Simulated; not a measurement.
# Al2O2Cl2, PBE: a self-consistent calculation at fixed positions

Program: an electronic-structure code (development build), plane waves with its own PAW datasets. The cell matches entry 9009194 of the Crystallography Open Database, at 1.031 times its volume per atom.

## Input

Lengths are in Å, energies in eV and positions fractional. Keys for the starting density, mixing and convergence are left out.

```yaml
crystal:
  lattice:
    - [3.656973, 0.0, 0.0]
    - [0.0, 3.646871, 0.0]
    - [0.0, 0.0, 7.748339]
  atoms:
    - { symbol: Al, position: [0.0, 0.5, 0.07] }
    - { symbol: Al, position: [0.5, 0.0, 0.93] }
    - { symbol: O, position: [0.0, 0.0, 0.94] }
    - { symbol: O, position: [0.5, 0.5, 0.06] }
    - { symbol: Cl, position: [0.0, 0.0, 0.3] }
    - { symbol: Cl, position: [0.5, 0.5, 0.7] }
kpoints:
  mp_grid: { grid: [5, 5, 3], shift: [0.5, 0.5, 0.0] }
magnetization:
  spin_polarized: false
scf:
  occupations: { method: fermi_dirac }
  lower_state_search: "off"
hamiltonian:
  pseudopotentials: { kind: paw }
  xc: pbe
basis:
  ecutwfc: 420
```

## Result

- Free energy: -4376.1196 eV per cell, -729.3533 eV per atom (its zero depends on the PAW datasets)
- Energy extrapolated to zero smearing: -4376.1196 eV per cell
- Valence electrons: 32
- k-points at the start of the run: 18
- Spin: not polarised

Electrons near each atom are the smooth valence density's integral over a sphere (radii in Å: Al 1.40, O 0.95, Cl 1.28). The spheres may overlap, only waves up to 11 Å⁻¹ are summed, and the values aren't ionic charges.

| Atom | Electrons |
|---|---|
| Al 1 | 3.01 |
| Al 2 | 3.01 |
| O 3 | 5.84 |
| O 4 | 5.84 |
| Cl 5 | 6.20 |
| Cl 6 | 6.20 |

Long-wave Fourier components of the smooth valence density, as its integral over the cell times exp(-iG·r), in electrons:

| h k l | d, Å | Re | Im |
|---|---|---|---|
| 0 0 1 | 7.748 | 10.7 | 0.00 |
| 0 0 2 | 3.874 | 0.91 | 0.00 |
| 1 0 1 | 3.307 | 0.00 | -4.53 |
| 1 0 -1 | 3.307 | 0.00 | 4.53 |
| 0 1 1 | 3.300 | 0.00 | -3.63 |
| 0 1 -1 | 3.300 | 0.00 | 3.63 |
| 1 0 2 | 2.659 | 0.00 | 8.50 |
| 1 0 -2 | 2.659 | 0.00 | -8.50 |
| 0 1 2 | 2.655 | 0.00 | 9.31 |
| 0 1 -2 | 2.655 | 0.00 | -9.31 |
| 0 0 3 | 2.583 | 7.84 | 0.00 |
| 1 1 0 | 2.582 | 13.4 | 0.00 |
| 1 -1 0 | 2.582 | 13.4 | 0.00 |
| 1 1 1 | 2.450 | 5.69 | 0.00 |

This state isn't known to be the ground state.
